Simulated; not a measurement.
# Al8Pt, B3LYP: a self-consistent calculation at fixed positions

Program: an electronic-structure code (development build), plane waves with its own PAW datasets. The system is an isolated atom, molecule or cluster in a periodic box.

## Input

Lengths are in Å, energies in eV and positions fractional. Keys for the starting density, mixing and convergence are left out.

```yaml
crystal:
  lattice:
    - [12.964378, 0.0, 0.0]
    - [0.0, 12.53864, 0.0]
    - [0.0, 0.0, 12.682088]
  atoms:
    - { symbol: Al, position: [0.422293742, 0.332360464, 0.463099565] }
    - { symbol: Al, position: [0.449856879, 0.632395856, 0.373917863] }
    - { symbol: Al, position: [0.550726882, 0.452204654, 0.328601106] }
    - { symbol: Al, position: [0.678553944, 0.484913623, 0.493944233] }
    - { symbol: Al, position: [0.321446056, 0.527032868, 0.513333282] }
    - { symbol: Al, position: [0.448956752, 0.551789763, 0.671398894] }
    - { symbol: Al, position: [0.564527438, 0.375202901, 0.627855913] }
    - { symbol: Pt, position: [0.503962852, 0.504789731, 0.499428926] }
    - { symbol: Al, position: [0.583622242, 0.667639536, 0.541889816] }
kpoints:
  mp_grid: { grid: [1, 1, 1], shift: [0, 0, 0] }
magnetization:
  spin_polarized: false
scf:
  occupations: { method: fermi_dirac }
hamiltonian:
  pseudopotentials: { kind: paw }
  xc: b3lyp
basis:
  ecutwfc: 420
```

## Result

- Free energy: -16853.8831 eV per cell, -1872.6537 eV per atom (its zero depends on the PAW datasets)
- Valence electrons: 42
- k-points at the start of the run: 1
- Spin: not polarised

Electrons near each atom are the smooth valence density's integral over a sphere (radii in Å: Al 1.40, Pt 1.40). The spheres may overlap, only waves up to 11 Å⁻¹ are summed, and the values aren't ionic charges.

| Atom | Electrons |
|---|---|
| Al 1 | 1.90 |
| Al 2 | 2.04 |
| Al 3 | 2.06 |
| Al 4 | 2.19 |
| Al 5 | 2.03 |
| Al 6 | 2.06 |
| Al 7 | 1.99 |
| Pt 8 | 17.93 |
| Al 9 | 2.04 |

Long-wave Fourier components of the smooth valence density, as its integral over the cell times exp(-iG·r), in electrons:

| h k l | d, Å | Re | Im |
|---|---|---|---|
| 1 0 0 | 12.964 | -34.9 | 0.74 |
| 0 0 1 | 12.682 | -34.5 | 0.21 |
| 0 1 0 | 12.539 | -34.4 | 0.87 |
| 1 0 1 | 9.066 | 28.5 | -0.65 |
| 1 0 -1 | 9.066 | 29.0 | -0.66 |
| 1 1 0 | 9.013 | 29.1 | -1.36 |
| 1 -1 0 | 9.013 | 28.7 | 0.08 |
| 0 1 1 | 8.916 | 28.8 | -0.95 |
| 0 1 -1 | 8.916 | 28.5 | -0.60 |
| 1 1 1 | 7.347 | -24.5 | 1.31 |
| 1 1 -1 | 7.347 | -23.4 | 1.12 |
| 1 -1 1 | 7.347 | -24.6 | -0.12 |
| 1 -1 -1 | 7.347 | -24.4 | 0.00 |
| 2 0 0 | 6.482 | 22.0 | -1.15 |

This state isn't known to be the ground state.
